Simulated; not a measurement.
# Hf2Si2N8, PBE: a self-consistent calculation at fixed positions

Program: an electronic-structure code (development build), plane waves with its own PAW datasets. The cell is a known structure type with other elements put in, at an estimated volume. It was generated, and needn't be a real material.

## Input

Lengths are in Å, energies in eV and positions fractional. Keys for the starting density, mixing and convergence are left out.

```yaml
crystal:
  lattice:
    - [-3.360097, 3.360097, 3.048601]
    - [3.360097, -3.360097, 3.048601]
    - [3.360097, 3.360097, -3.048601]
  atoms:
    - { symbol: Hf, position: [0.875, 0.125, 0.75] }
    - { symbol: Hf, position: [0.125, 0.875, 0.25] }
    - { symbol: Si, position: [0.375, 0.625, 0.75] }
    - { symbol: Si, position: [0.625, 0.375, 0.25] }
    - { symbol: "N", position: [0.2603, 0.1948, 0.0655] }
    - { symbol: "N", position: [0.1948, 0.6293, 0.9345] }
    - { symbol: "N", position: [0.6293, 0.1948, 0.4345] }
    - { symbol: "N", position: [0.1948, 0.2603, 0.5655] }
    - { symbol: "N", position: [0.7397, 0.8052, 0.9345] }
    - { symbol: "N", position: [0.8052, 0.7397, 0.4345] }
    - { symbol: "N", position: [0.3707, 0.8052, 0.5655] }
    - { symbol: "N", position: [0.8052, 0.3707, 0.0655] }
kpoints:
  mp_grid: { grid: [4, 4, 4], shift: [0.0, 0.0, 0.0] }
magnetization:
  spin_polarized: false
scf:
  occupations: { method: fermi_dirac }
  lower_state_search: "off"
hamiltonian:
  pseudopotentials: { kind: paw }
  xc: pbe
basis:
  ecutwfc: 420
```

## Result

- Free energy: -35784.3654 eV per cell, -2982.0305 eV per atom (its zero depends on the PAW datasets)
- Energy extrapolated to zero smearing: -35784.1876 eV per cell
- Valence electrons: 100
- k-points at the start of the run: 13
- Spin: not polarised

Electrons near each atom are the smooth valence density's integral over a sphere (radii in Å: Hf 1.40, Si 1.40, N 1.02). The spheres may overlap, only waves up to 11 Å⁻¹ are summed, and the values aren't ionic charges.

| Atom | Electrons |
|---|---|
| Hf 1 | 24.32 |
| Hf 2 | 24.32 |
| Si 3 | 6.67 |
| Si 4 | 6.67 |
| N 5 | 4.90 |
| N 6 | 4.90 |
| N 7 | 4.90 |
| N 8 | 4.90 |
| N 9 | 4.90 |
| N 10 | 4.90 |
| N 11 | 4.90 |
| N 12 | 4.90 |

Long-wave Fourier components of the smooth valence density, as its integral over the cell times exp(-iG·r), in electrons:

| h k l | d, Å | Re | Im |
|---|---|---|---|
| 0 1 0 | 4.516 | 26.3 | 0.00 |
| 0 1 -1 | 4.516 | -26.3 | 0.00 |
| 1 0 0 | 4.516 | 26.3 | 0.00 |
| 1 0 -1 | 4.516 | 26.3 | 0.00 |
| 1 -1 1 | 3.360 | -44.5 | 0.00 |
| 1 -1 -1 | 3.360 | 44.5 | 0.00 |
| 1 0 1 | 2.696 | -14.2 | 0.00 |
| 0 1 1 | 2.696 | 14.2 | 0.00 |
| 0 1 -2 | 2.696 | -14.2 | 0.00 |
| 1 0 -2 | 2.696 | -14.2 | 0.00 |
| 1 -2 0 | 2.696 | -14.2 | 0.00 |
| 1 -2 1 | 2.696 | -14.2 | 0.00 |
| 2 -1 0 | 2.696 | -14.2 | 0.00 |
| 2 -1 -1 | 2.696 | 14.2 | 0.00 |

This state isn't known to be the ground state.
